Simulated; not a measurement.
# Co2Cl4, PBE: a self-consistent calculation at fixed positions

Program: an electronic-structure code (development build), plane waves with its own PAW datasets. The cell is a known structure type with other elements put in, at an estimated volume. It was generated, and needn't be a real material.

## Input

Lengths are in Å, energies in eV and positions fractional. Keys for the starting density, mixing and convergence are left out.

```yaml
crystal:
  lattice:
    - [5.68984787, 0.0, 0.0]
    - [0.0, 5.68984787, 0.0]
    - [0.0, 0.0, 3.74023104]
  atoms:
    - { symbol: Co, position: [0.0, 0.0, 0.0], spin: 3.0 }
    - { symbol: Co, position: [0.5, 0.5, 0.5], spin: -3.0 }
    - { symbol: Cl, position: [0.304, 0.304, 0.0] }
    - { symbol: Cl, position: [0.696, 0.696, 0.0] }
    - { symbol: Cl, position: [0.804, 0.196, 0.5] }
    - { symbol: Cl, position: [0.196, 0.804, 0.5] }
kpoints:
  mp_grid: { grid: [3, 3, 5], shift: [0.5, 0.5, 0.5] }
magnetization:
  spin_polarized: true
scf:
  occupations: { method: fermi_dirac }
hamiltonian:
  pseudopotentials: { kind: paw }
  xc: pbe
basis:
  ecutwfc: 420
```

## Result

- Free energy: -14573.4826 eV per cell, -2428.9138 eV per atom (its zero depends on the PAW datasets)
- Energy extrapolated to zero smearing: -14573.4254 eV per cell
- Valence electrons: 62
- k-points at the start of the run: 12
- Spin: collinear
- Total spin moment of the cell: about 0.0 μB

Electrons near each atom are the smooth valence density's integral over a sphere (radii in Å: Co 1.39, Cl 1.28). The spheres may overlap, only waves up to 11 Å⁻¹ are summed, and the values aren't ionic charges. The spin moments are the program's own, from other spheres that don't overlap.

| Atom | Electrons | Spin moment, μB |
|---|---|---|
| Co 1 | 16.12 | 2.40 |
| Co 2 | 16.12 | -2.40 |
| Cl 3 | 6.25 | -0.03 |
| Cl 4 | 6.25 | -0.03 |
| Cl 5 | 6.25 | 0.03 |
| Cl 6 | 6.25 | 0.03 |

Long-wave Fourier components of the smooth valence density, as its integral over the cell times exp(-iG·r), in electrons:

| h k l | d, Å | Re | Im |
|---|---|---|---|
| 1 1 0 | 4.023 | 30.0 | 0.00 |
| 1 -1 0 | 4.023 | 30.0 | 0.00 |
| 0 1 1 | 3.125 | 20.4 | 0.00 |
| 0 1 -1 | 3.125 | 20.4 | 0.00 |
| 1 0 1 | 3.125 | 20.4 | 0.00 |
| 1 0 -1 | 3.125 | 20.4 | 0.00 |
| 0 2 0 | 2.845 | 14.3 | 0.00 |
| 2 0 0 | 2.845 | 14.3 | 0.00 |
| 1 1 1 | 2.739 | -10.8 | 0.00 |
| 1 1 -1 | 2.739 | -10.8 | 0.00 |
| 1 -1 1 | 2.739 | 10.8 | 0.00 |
| 1 -1 -1 | 2.739 | 10.8 | 0.00 |
| 1 2 0 | 2.545 | 6.30 | 0.00 |
| 1 -2 0 | 2.545 | -6.30 | 0.00 |

This state isn't known to be the ground state.
